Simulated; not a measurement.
# Cu6S4K2Ni, r2SCAN: a self-consistent calculation at fixed positions

Program: an electronic-structure code (development build), plane waves with its own PAW datasets. The cell is a crystal's, with a point defect. It was generated, and needn't be a real material.

## Input

Lengths are in Å, energies in eV and positions fractional. Keys for the starting density, mixing and convergence are left out.

```yaml
crystal:
  lattice:
    - [0.002408, 4.024254, -0.003044]
    - [7.589106, -2.007619, 0.013842]
    - [3.340066, 0.007779, -7.709651]
  atoms:
    - { symbol: Cu, position: [0.061582, 0.125353, 0.594705] }
    - { symbol: Cu, position: [0.941924, 0.881457, 0.397618] }
    - { symbol: S, position: [0.192508, 0.3849, 0.320207] }
    - { symbol: S, position: [0.809221, 0.602612, 0.686196] }
    - { symbol: Cu, position: [0.688749, 0.376051, 0.573013] }
    - { symbol: Cu, position: [0.307084, 0.623132, 0.424543] }
    - { symbol: K, position: [0.136842, 0.268494, 0.955903] }
    - { symbol: K, position: [0.867976, 0.729428, 0.044456] }
    - { symbol: Cu, position: [0.595517, 0.195074, 0.354356] }
    - { symbol: Cu, position: [0.401988, 0.808529, 0.64118] }
    - { symbol: S, position: [0.525267, 0.042167, 0.758852] }
    - { symbol: S, position: [0.476556, 0.958279, 0.237213] }
    - { symbol: Ni, position: [0.935335, 0.840208, 0.671677] }
kpoints:
  mp_grid: { grid: [5, 3, 3], shift: [0.5, 0.0, 0.5] }
magnetization:
  spin_polarized: false
scf:
  occupations: { method: fermi_dirac }
  lower_state_search: "off"
hamiltonian:
  pseudopotentials: { kind: paw }
  xc: r2scan
basis:
  ecutwfc: 500
```

## Result

- Free energy: -52342.7377 eV per cell, -4026.3644 eV per atom (its zero depends on the PAW datasets)
- Energy extrapolated to zero smearing: -52342.7357 eV per cell
- Valence electrons: 174
- k-points at the start of the run: 23
- Spin: not polarised

Electrons near each atom are the smooth valence density's integral over a sphere (radii in Å: Cu 1.40, S 1.32, K 1.40, Ni 1.38). The spheres may overlap, only waves up to 11 Å⁻¹ are summed, and the values aren't ionic charges.

| Atom | Electrons |
|---|---|
| Cu 1 | 19.03 |
| Cu 2 | 18.72 |
| S 3 | 5.38 |
| S 4 | 6.30 |
| Cu 5 | 18.53 |
| Cu 6 | 18.48 |
| K 7 | 7.82 |
| K 8 | 7.84 |
| Cu 9 | 18.47 |
| Cu 10 | 19.27 |
| S 11 | 5.41 |
| S 12 | 5.42 |
| Ni 13 | 19.58 |

Long-wave Fourier components of the smooth valence density, as its integral over the cell times exp(-iG·r), in electrons:

| h k l | d, Å | Re | Im |
|---|---|---|---|
| 0 0 1 | 7.715 | -80.9 | 13.9 |
| 0 1 0 | 6.970 | 22.0 | 13.3 |
| 0 1 1 | 6.644 | -20.3 | 1.41 |
| 0 1 -1 | 4.380 | 3.53 | -12.2 |
| 0 1 2 | 4.141 | -6.57 | -14.8 |
| 1 0 0 | 3.867 | 9.16 | 5.19 |
| 1 -1 0 | 3.866 | 6.17 | -9.08 |
| 0 0 2 | 3.857 | 11.7 | -12.0 |
| 0 2 1 | 3.788 | -9.86 | -12.4 |
| 1 0 1 | 3.622 | -0.21 | 9.60 |
| 1 -1 -1 | 3.617 | -0.05 | -6.49 |
| 0 2 0 | 3.485 | -31.8 | 13.7 |
| 0 2 2 | 3.322 | 14.8 | -2.02 |
| 1 -1 1 | 3.315 | 6.51 | 13.3 |

This state isn't known to be the ground state.
